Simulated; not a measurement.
# Tl3AsS3, PBE: a self-consistent calculation at fixed positions

Program: an electronic-structure code (development build), plane waves with its own PAW datasets. The cell matches entry 9011432 of the Crystallography Open Database, at 1.043 times its volume per atom.

## Input

Lengths are in Å, energies in eV and positions fractional. Keys for the starting density, mixing and convergence are left out.

```yaml
crystal:
  lattice:
    - [6.081123, 0.0, 0.0]
    - [-1.662916, 5.849335, 0.0]
    - [-1.662916, -2.201564, 5.419214]
  atoms:
    - { symbol: Tl, position: [0.9957, 0.9957, 0.6088] }
    - { symbol: Tl, position: [0.6088, 0.9957, 0.9957] }
    - { symbol: Tl, position: [0.9957, 0.6088, 0.9957] }
    - { symbol: As, position: [0.4458, 0.4458, 0.4458] }
    - { symbol: S, position: [0.431, 0.431, 0.067] }
    - { symbol: S, position: [0.067, 0.431, 0.431] }
    - { symbol: S, position: [0.431, 0.067, 0.431] }
kpoints:
  mp_grid: { grid: [4, 4, 4], shift: [0.5, 0.5, 0.5] }
magnetization:
  spin_polarized: false
scf:
  occupations: { method: fermi_dirac }
  lower_state_search: "off"
hamiltonian:
  pseudopotentials: { kind: paw }
  xc: pbe
basis:
  ecutwfc: 420
```

## Result

- Free energy: -41896.9486 eV per cell, -5985.2784 eV per atom (its zero depends on the PAW datasets)
- Energy extrapolated to zero smearing: -41896.9481 eV per cell
- Valence electrons: 72
- k-points at the start of the run: 10
- Spin: not polarised

Electrons near each atom are the smooth valence density's integral over a sphere (radii in Å: Tl 1.40, As 1.40, S 1.32). The spheres may overlap, only waves up to 11 Å⁻¹ are summed, and the values aren't ionic charges.

| Atom | Electrons |
|---|---|
| Tl 1 | 11.15 |
| Tl 2 | 11.15 |
| Tl 3 | 11.15 |
| As 4 | 14.18 |
| S 5 | 5.27 |
| S 6 | 5.27 |
| S 7 | 5.27 |

Long-wave Fourier components of the smooth valence density, as its integral over the cell times exp(-iG·r), in electrons:

| h k l | d, Å | Re | Im |
|---|---|---|---|
| 0 0 1 | 5.419 | -3.75 | -3.06 |
| 0 1 0 | 5.419 | -3.75 | -3.06 |
| 1 0 0 | 5.419 | -3.75 | -3.06 |
| 0 1 -1 | 4.852 | 6.01 | 0.00 |
| 1 0 -1 | 4.852 | 6.01 | 0.00 |
| 1 -1 0 | 4.852 | 6.01 | 0.00 |
| 1 1 -1 | 3.615 | -21.9 | 1.67 |
| 1 -1 1 | 3.615 | -21.9 | 1.67 |
| 1 -1 -1 | 3.615 | -21.9 | -1.67 |
| 0 1 1 | 3.266 | -0.44 | 18.3 |
| 1 0 1 | 3.266 | -0.44 | 18.3 |
| 1 1 0 | 3.266 | -0.44 | 18.3 |
| 1 0 -2 | 2.899 | -8.58 | 10.3 |
| 0 1 -2 | 2.899 | -8.58 | 10.3 |

This state isn't known to be the ground state.
